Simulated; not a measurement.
# SnO2, r2SCAN: a self-consistent calculation at fixed positions

Program: an electronic-structure code (development build), plane waves with its own PAW datasets. The system is an isolated atom, molecule or cluster in a periodic box.

## Input

Lengths are in Å, energies in eV and positions fractional. Keys for the starting density, mixing and convergence are left out.

```yaml
crystal:
  lattice:
    - [14.484728, 0.0, 0.0]
    - [0.0, 14.484728, 0.0]
    - [0.0, 0.0, 14.484728]
  atoms:
    - { symbol: Sn, position: [0.5, 0.5, 0.5] }
    - { symbol: O, position: [0.382594377, 0.550454558, 0.5] }
    - { symbol: O, position: [0.617405623, 0.449545442, 0.5] }
kpoints:
  mp_grid: { grid: [1, 1, 1], shift: [0.0, 0.0, 0.0] }
magnetization:
  spin_polarized: false
scf:
  occupations: { method: gaussian, width: 0.0131 }
  lower_state_search: "off"
hamiltonian:
  pseudopotentials: { kind: paw }
  xc: r2scan
basis:
  ecutwfc: 500
```

## Result

- Free energy: -7170.0716 eV per cell, -2390.0239 eV per atom (its zero depends on the PAW datasets)
- Energy extrapolated to zero smearing: -7170.0716 eV per cell
- Valence electrons: 26
- k-points at the start of the run: 1
- Spin: not polarised

Electrons near each atom are the smooth valence density's integral over a sphere (radii in Å: Sn 1.40, O 0.95). The spheres may overlap, only waves up to 11 Å⁻¹ are summed, and the values aren't ionic charges.

| Atom | Electrons |
|---|---|
| Sn 1 | 12.64 |
| O 2 | 5.52 |
| O 3 | 5.52 |

Long-wave Fourier components of the smooth valence density, as its integral over the cell times exp(-iG·r), in electrons:

| h k l | d, Å | Re | Im |
|---|---|---|---|
| 0 0 1 | 14.485 | -25.5 | 0.00 |
| 0 1 0 | 14.485 | -24.8 | 0.00 |
| 1 0 0 | 14.485 | -22.1 | 0.00 |
| 0 1 1 | 10.242 | 24.3 | 0.00 |
| 0 1 -1 | 10.242 | 24.3 | 0.00 |
| 1 0 1 | 10.242 | 21.7 | 0.00 |
| 1 0 -1 | 10.242 | 21.7 | 0.00 |
| 1 1 0 | 10.242 | 23.8 | 0.00 |
| 1 -1 0 | 10.242 | 18.5 | 0.00 |
| 1 1 1 | 8.363 | -23.4 | 0.00 |
| 1 1 -1 | 8.363 | -23.4 | 0.00 |
| 1 -1 1 | 8.363 | -18.2 | 0.00 |
| 1 -1 -1 | 8.363 | -18.2 | 0.00 |
| 0 0 2 | 7.242 | 23.9 | 0.00 |

This state isn't known to be the ground state.
